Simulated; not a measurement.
# KO8S2Ir, a composed functional: a self-consistent calculation at fixed positions

Program: an electronic-structure code (development build), plane waves with its own PAW datasets. The cell is a known structure type with other elements put in, at an estimated volume. It was generated, and needn't be a real material.

## Input

Lengths are in Å, energies in eV and positions fractional. Keys for the starting density, mixing and convergence are left out.

```yaml
crystal:
  lattice:
    - [4.134972, 0.0, 0.0]
    - [1.376866, 4.657161, 0.0]
    - [0.236242, 2.064108, 8.425392]
  atoms:
    - { symbol: K, position: [0.0, 0.5, 0.0] }
    - { symbol: O, position: [0.3162, 0.9632, 0.8587] }
    - { symbol: O, position: [0.6838, 0.0368, 0.1413] }
    - { symbol: O, position: [0.2174, 0.2384, 0.5861] }
    - { symbol: O, position: [0.7826, 0.7616, 0.4139] }
    - { symbol: O, position: [0.5269, 0.3747, 0.7554] }
    - { symbol: O, position: [0.4731, 0.6253, 0.2446] }
    - { symbol: S, position: [0.45, 0.1259, 0.7308] }
    - { symbol: S, position: [0.55, 0.8741, 0.2692] }
    - { symbol: O, position: [0.2464, 0.0916, 0.3104] }
    - { symbol: O, position: [0.7536, 0.9084, 0.6896] }
    - { symbol: Ir, position: [0.0, 0.0, 0.5] }
kpoints:
  mp_grid: { grid: [5, 4, 2], shift: [0.0, 0.0, 0.0] }
magnetization:
  spin_polarized: false
scf:
  occupations: { method: fermi_dirac, width: 0.0213 }
  lower_state_search: "off"
hamiltonian:
  pseudopotentials: { kind: paw }
  xc: { exchange: rpbe, correlation: pbe }
basis:
  ecutwfc: 420
```

## Result

- Free energy: -19848.3740 eV per cell, -1654.0312 eV per atom (its zero depends on the PAW datasets)
- Energy extrapolated to zero smearing: -19848.3687 eV per cell
- Valence electrons: 86
- k-points at the start of the run: 22
- Spin: not polarised

Electrons near each atom are the smooth valence density's integral over a sphere (radii in Å: K 1.40, O 0.95, S 1.32, Ir 1.40). The spheres may overlap, only waves up to 11 Å⁻¹ are summed, and the values aren't ionic charges.

| Atom | Electrons |
|---|---|
| K 1 | 7.80 |
| O 2 | 6.05 |
| O 3 | 6.05 |
| O 4 | 5.99 |
| O 5 | 5.99 |
| O 6 | 6.04 |
| O 7 | 6.04 |
| S 8 | 10.92 |
| S 9 | 10.92 |
| O 10 | 6.01 |
| O 11 | 6.01 |
| Ir 12 | 16.39 |

Long-wave Fourier components of the smooth valence density, as its integral over the cell times exp(-iG·r), in electrons:

| h k l | d, Å | Re | Im |
|---|---|---|---|
| 0 0 1 | 8.425 | -15.2 | 0.00 |
| 0 1 0 | 4.523 | 24.0 | 0.00 |
| 0 1 1 | 4.451 | -6.76 | 0.00 |
| 0 0 2 | 4.213 | -3.11 | 0.00 |
| 1 0 0 | 3.962 | -0.04 | 0.00 |
| 1 0 -1 | 3.645 | -12.7 | 0.00 |
| 0 1 -1 | 3.641 | -25.0 | 0.00 |
| 0 1 2 | 3.530 | -6.53 | 0.00 |
| 1 0 1 | 3.528 | -6.38 | 0.00 |
| 1 1 0 | 3.519 | -7.66 | 0.00 |
| 1 1 1 | 3.432 | -14.2 | 0.00 |
| 1 1 -1 | 3.089 | -0.19 | 0.00 |
| 1 0 -2 | 2.949 | 22.9 | 0.00 |
| 1 1 2 | 2.921 | 12.5 | 0.00 |

This state isn't known to be the ground state.
